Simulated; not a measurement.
# PtH3La, PBEsol: a self-consistent calculation at fixed positions

Program: an electronic-structure code (development build), plane waves with its own PAW datasets. The cell is a known structure type with other elements put in, at an estimated volume. It was generated, and needn't be a real material.

## Input

Lengths are in Å, energies in eV and positions fractional. Keys for the starting density, mixing and convergence are left out.

```yaml
crystal:
  lattice:
    - [3.808637, 0.0, 0.0]
    - [0.0, 3.808637, 0.0]
    - [0.0, 0.0, 3.808637]
  atoms:
    - { symbol: Pt, position: [0.0, 0.0, 0.0] }
    - { symbol: H, position: [0.5, 0.0, 0.0] }
    - { symbol: H, position: [0.0, 0.5, 0.0] }
    - { symbol: H, position: [0.0, 0.0, 0.5] }
    - { symbol: La, position: [0.5, 0.5, 0.5] }
kpoints:
  mp_grid: { grid: [5, 5, 5], shift: [0.0, 0.0, 0.0] }
magnetization:
  spin_polarized: false
scf:
  occupations: { method: fermi_dirac }
  lower_state_search: "off"
hamiltonian:
  pseudopotentials: { kind: paw }
  xc: pbesol
basis:
  ecutwfc: 420
```

## Result

- Free energy: -18594.9555 eV per cell, -3718.9911 eV per atom (its zero depends on the PAW datasets)
- Energy extrapolated to zero smearing: -18594.9125 eV per cell
- Valence electrons: 32
- k-points at the start of the run: 10
- Spin: not polarised

Electrons near each atom are the smooth valence density's integral over a sphere (radii in Å: Pt 1.40, H 0.66, La 1.40). The spheres may overlap, only waves up to 11 Å⁻¹ are summed, and the values aren't ionic charges.

| Atom | Electrons |
|---|---|
| Pt 1 | 17.23 |
| H 2 | 0.64 |
| H 3 | 0.64 |
| H 4 | 0.64 |
| La 5 | 8.24 |

Long-wave Fourier components of the smooth valence density, as its integral over the cell times exp(-iG·r), in electrons:

| h k l | d, Å | Re | Im |
|---|---|---|---|
| 0 0 1 | 3.809 | 8.19 | 0.00 |
| 0 1 0 | 3.809 | 8.19 | 0.00 |
| 1 0 0 | 3.809 | 8.19 | 0.00 |
| 0 1 1 | 2.693 | 12.4 | 0.00 |
| 0 1 -1 | 2.693 | 12.4 | 0.00 |
| 1 0 1 | 2.693 | 12.4 | 0.00 |
| 1 0 -1 | 2.693 | 12.4 | 0.00 |
| 1 1 0 | 2.693 | 12.4 | 0.00 |
| 1 -1 0 | 2.693 | 12.4 | 0.00 |
| 1 1 1 | 2.199 | 4.00 | 0.00 |
| 1 1 -1 | 2.199 | 4.00 | 0.00 |
| 1 -1 1 | 2.199 | 4.00 | 0.00 |
| 1 -1 -1 | 2.199 | 4.00 | 0.00 |
| 0 0 2 | 1.904 | 7.98 | 0.00 |

This state isn't known to be the ground state.
